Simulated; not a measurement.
# Sc10Sn6, PBE: a self-consistent calculation at fixed positions

Program: an electronic-structure code (development build), plane waves with its own PAW datasets. The cell is disordered. It was generated, and needn't be a real material.

## Input

Lengths are in Å, energies in eV and positions fractional. Keys for the starting density, mixing and convergence are left out.

```yaml
crystal:
  lattice:
    - [6.627061, -0.401967, 0.52819]
    - [-0.563999, 7.681894, 1.139798]
    - [0.518099, 0.603409, 8.114494]
  atoms:
    - { symbol: Sc, position: [0.42226, 0.916669, 0.604473] }
    - { symbol: Sc, position: [0.305386, 0.298829, 0.228515] }
    - { symbol: Sc, position: [0.845728, 0.405458, 0.759716] }
    - { symbol: Sc, position: [0.601564, 0.59574, 0.51146] }
    - { symbol: Sc, position: [0.015196, 0.779744, 0.854899] }
    - { symbol: Sc, position: [0.30805, 0.792102, 0.293582] }
    - { symbol: Sc, position: [0.625594, 0.022178, 0.889279] }
    - { symbol: Sc, position: [0.96826, 0.539044, 0.218874] }
    - { symbol: Sc, position: [0.893605, 0.19306, 0.112326] }
    - { symbol: Sc, position: [0.952628, 0.051725, 0.533454] }
    - { symbol: Sn, position: [0.225289, 0.354525, 0.57226] }
    - { symbol: Sn, position: [0.216546, 0.465066, 0.896718] }
    - { symbol: Sn, position: [0.644097, 0.260134, 0.414282] }
    - { symbol: Sn, position: [0.222958, 0.122488, 0.874327] }
    - { symbol: Sn, position: [0.589472, 0.657653, 0.852919] }
    - { symbol: Sn, position: [0.745013, 0.826837, 0.186889] }
kpoints:
  mp_grid: { grid: [3, 3, 3], shift: [0.0, 0.0, 0.0] }
magnetization:
  spin_polarized: false
scf:
  occupations: { method: fermi_dirac }
  lower_state_search: "off"
hamiltonian:
  pseudopotentials: { kind: paw }
  xc: pbe
basis:
  ecutwfc: 420
```

## Result

- Free energy: -57502.1918 eV per cell, -3593.8870 eV per atom (its zero depends on the PAW datasets)
- Energy extrapolated to zero smearing: -57501.8432 eV per cell
- Valence electrons: 194
- k-points at the start of the run: 14
- Spin: not polarised

Electrons near each atom are the smooth valence density's integral over a sphere (radii in Å: Sc 1.40, Sn 1.40). The spheres may overlap, only waves up to 11 Å⁻¹ are summed, and the values aren't ionic charges.

| Atom | Electrons |
|---|---|
| Sc 1 | 9.54 |
| Sc 2 | 9.48 |
| Sc 3 | 9.58 |
| Sc 4 | 9.64 |
| Sc 5 | 9.58 |
| Sc 6 | 9.39 |
| Sc 7 | 9.57 |
| Sc 8 | 9.57 |
| Sc 9 | 9.65 |
| Sc 10 | 9.43 |
| Sn 11 | 12.48 |
| Sn 12 | 12.56 |
| Sn 13 | 12.45 |
| Sn 14 | 12.45 |
| Sn 15 | 12.46 |
| Sn 16 | 12.48 |

Long-wave Fourier components of the smooth valence density, as the integral over the cell of the density times exp(-iG·r), in electrons:

| h k l | d, Å | Re | Im |
|---|---|---|---|
| 0 0 1 | 7.851 | 4.26 | 11.5 |
| 0 1 0 | 7.515 | -6.16 | -8.98 |
| 1 0 0 | 6.518 | -0.37 | 0.07 |
| 0 1 1 | 6.204 | 2.08 | 8.37 |
| 1 0 1 | 5.490 | 25.7 | -3.10 |
| 1 -1 0 | 5.350 | 11.2 | 19.6 |
| 0 1 -1 | 4.886 | 2.18 | 9.88 |
| 1 0 -1 | 4.645 | 4.76 | 2.28 |
| 1 1 0 | 4.585 | -17.9 | -6.65 |
| 1 1 1 | 4.506 | -4.56 | 3.81 |
| 1 -1 -1 | 4.481 | 2.91 | 0.04 |
| 1 -1 1 | 4.363 | 2.11 | 13.7 |
| 0 0 2 | 3.925 | -7.55 | 18.8 |
| 0 1 2 | 3.872 | 4.01 | -20.4 |

This state isn't known to be the ground state.
